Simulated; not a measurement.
# GdBi4O8IClTm, r2SCAN: a self-consistent calculation at fixed positions

Program: an electronic-structure code (development build), plane waves with its own PAW datasets. The cell is a stack of two films. It was generated, and needn't be a real material.

## Input

Lengths are in Å, energies in eV and positions fractional. Keys for the starting density, mixing and convergence are left out.

```yaml
crystal:
  lattice:
    - [3.867684, -0.002051, 0.002995]
    - [-0.004877, 9.195453, 0.000108]
    - [0.006249, 9.5e-05, 8.067838]
  atoms:
    - { symbol: Gd, position: [0.149623, 0.595684, 0.372855] }
    - { symbol: Bi, position: [0.624239, 0.34602, 0.141475] }
    - { symbol: Bi, position: [0.655569, 0.873482, 0.140538] }
    - { symbol: O, position: [0.161093, 0.476197, 0.112185] }
    - { symbol: O, position: [0.61947, 0.449492, 0.381608] }
    - { symbol: O, position: [0.14737, 0.761449, 0.127801] }
    - { symbol: O, position: [0.657769, 0.766576, 0.368347] }
    - { symbol: I, position: [0.156762, 0.116359, 0.383536] }
    - { symbol: Cl, position: [0.005148, 0.595577, 0.889907] }
    - { symbol: Bi, position: [0.521602, 0.799968, 0.646211] }
    - { symbol: Bi, position: [0.472488, 0.379297, 0.646603] }
    - { symbol: O, position: [0.978096, 0.932429, 0.635024] }
    - { symbol: O, position: [0.453727, 0.939862, 0.882067] }
    - { symbol: O, position: [0.969787, 0.228721, 0.647335] }
    - { symbol: O, position: [0.444982, 0.241016, 0.870407] }
    - { symbol: Tm, position: [0.983396, 0.07789, 0.874014] }
kpoints:
  mp_grid: { grid: [5, 2, 3], shift: [0.0, 0.5, 0.5] }
magnetization:
  spin_polarized: false
scf:
  occupations: { method: fermi_dirac }
  lower_state_search: standard
hamiltonian:
  pseudopotentials: { kind: paw }
  xc: r2scan
basis:
  ecutwfc: 500
```

## Result

- Free energy: -85065.6313 eV per cell, -5316.6020 eV per atom (its zero depends on the PAW datasets)
- Energy extrapolated to zero smearing: -85065.3254 eV per cell
- Valence electrons: 173
- k-points at the start of the run: 15
- Spin: not polarised

Electrons near each atom are the smooth valence density's integral over a sphere (radii in Å: Gd 1.40, Bi 1.40, O 0.95, I 1.40, Cl 1.28, Tm 1.40). The spheres may overlap, only waves up to 11 Å⁻¹ are summed, and the values aren't ionic charges.

| Atom | Electrons |
|---|---|
| Gd 1 | 15.85 |
| Bi 2 | 12.71 |
| Bi 3 | 12.84 |
| O 4 | 5.64 |
| O 5 | 5.76 |
| O 6 | 5.66 |
| O 7 | 5.73 |
| I 8 | 15.05 |
| Cl 9 | 6.15 |
| Bi 10 | 12.68 |
| Bi 11 | 12.63 |
| O 12 | 5.63 |
| O 13 | 5.70 |
| O 14 | 5.58 |
| O 15 | 5.65 |
| Tm 16 | 20.88 |

Long-wave Fourier components of the smooth valence density, as its integral over the cell times exp(-iG·r), in electrons:

| h k l | d, Å | Re | Im |
|---|---|---|---|
| 0 1 0 | 9.195 | 9.64 | -3.72 |
| 0 0 1 | 8.068 | -1.06 | -1.26 |
| 0 1 1 | 6.065 | 26.0 | 15.4 |
| 0 1 -1 | 6.064 | 0.89 | -26.2 |
| 0 2 0 | 4.598 | 2.32 | 4.02 |
| 0 0 2 | 4.034 | -9.26 | 9.75 |
| 0 2 1 | 3.995 | 6.61 | 5.17 |
| 0 2 -1 | 3.995 | 7.21 | 5.65 |
| 1 0 0 | 3.868 | 4.37 | -6.25 |
| 0 1 2 | 3.694 | 8.98 | 12.9 |
| 0 1 -2 | 3.694 | -9.72 | -13.0 |
| 1 -1 0 | 3.567 | 18.1 | 11.6 |
| 1 1 0 | 3.564 | 13.0 | 0.81 |
| 1 0 1 | 3.490 | 2.21 | 11.1 |

This state isn't known to be the ground state.
